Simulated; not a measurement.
# B2Ca6S6, PBE: a self-consistent calculation at fixed positions

Program: an electronic-structure code (development build), plane waves with its own PAW datasets. The cell is a known structure type with other elements put in, at an estimated volume. It was generated, and needn't be a real material.

## Input

Lengths are in Å, energies in eV and positions fractional. Keys for the starting density, mixing and convergence are left out.

```yaml
crystal:
  lattice:
    - [0.0, 6.979075, 0.0]
    - [6.206706, -3.489538, 0.0]
    - [-2.049339, 3.489538, -7.759948]
  atoms:
    - { symbol: B, position: [0.9217, 0.75, 0.75] }
    - { symbol: B, position: [0.0783, 0.25, 0.25] }
    - { symbol: Ca, position: [0.61623, 0.30978, 0.5043] }
    - { symbol: Ca, position: [0.81075, 0.19022, 0.9957] }
    - { symbol: Ca, position: [0.38377, 0.69022, 0.4957] }
    - { symbol: Ca, position: [0.18925, 0.80978, 0.0043] }
    - { symbol: S, position: [0.64347, 0.75, 0.75] }
    - { symbol: S, position: [0.35653, 0.25, 0.25] }
    - { symbol: Ca, position: [0.5, 0.5, 0.0] }
    - { symbol: Ca, position: [0.0, 0.0, 0.5] }
    - { symbol: S, position: [0.1934, 0.01779, 0.74679] }
    - { symbol: S, position: [0.9224, 0.48221, 0.75321] }
    - { symbol: S, position: [0.8066, 0.98221, 0.25321] }
    - { symbol: S, position: [0.0776, 0.51779, 0.24679] }
kpoints:
  mp_grid: { grid: [3, 3, 3], shift: [0.0, 0.5, 0.0] }
magnetization:
  spin_polarized: false
scf:
  occupations: { method: gaussian, width: 0.0772 }
  lower_state_search: "off"
hamiltonian:
  pseudopotentials: { kind: paw }
  xc: pbe
basis:
  ecutwfc: 420
```

## Result

- Free energy: -16638.9663 eV per cell, -1188.4976 eV per atom (its zero depends on the PAW datasets)
- Energy extrapolated to zero smearing: -16638.9525 eV per cell
- Valence electrons: 102
- k-points at the start of the run: 10
- Spin: not polarised

Electrons near each atom are the smooth valence density's integral over a sphere (radii in Å: B 1.15, Ca 1.40, S 1.32). The spheres may overlap, only waves up to 11 Å⁻¹ are summed, and the values aren't ionic charges.

| Atom | Electrons |
|---|---|
| B 1 | 3.02 |
| B 2 | 3.02 |
| Ca 3 | 8.39 |
| Ca 4 | 8.39 |
| Ca 5 | 8.39 |
| Ca 6 | 8.39 |
| S 7 | 5.43 |
| S 8 | 5.43 |
| Ca 9 | 8.44 |
| Ca 10 | 8.44 |
| S 11 | 5.42 |
| S 12 | 5.42 |
| S 13 | 5.42 |
| S 14 | 5.42 |

Long-wave Fourier components of the smooth valence density, as its integral over the cell times exp(-iG·r), in electrons:

| h k l | d, Å | Re | Im |
|---|---|---|---|
| 1 0 0 | 5.884 | 4.28 | 0.00 |
| 1 -1 1 | 5.884 | 4.28 | 0.00 |
| 0 1 -1 | 5.471 | 6.68 | 0.00 |
| 1 0 1 | 5.394 | -3.95 | 0.00 |
| 1 -1 0 | 5.394 | 3.95 | 0.00 |
| 0 1 1 | 4.251 | -13.8 | 0.00 |
| 1 0 -1 | 4.203 | 6.68 | 0.00 |
| 1 -1 2 | 4.203 | -6.68 | 0.00 |
| 0 0 2 | 3.880 | 14.7 | 0.00 |
| 1 0 2 | 3.700 | -12.8 | 0.00 |
| 1 -1 -1 | 3.700 | -12.8 | 0.00 |
| 1 -2 1 | 3.559 | -25.7 | 0.00 |
| 1 1 0 | 3.559 | 25.7 | 0.00 |
| 2 -1 1 | 3.490 | -24.7 | 0.00 |

This state isn't known to be the ground state.
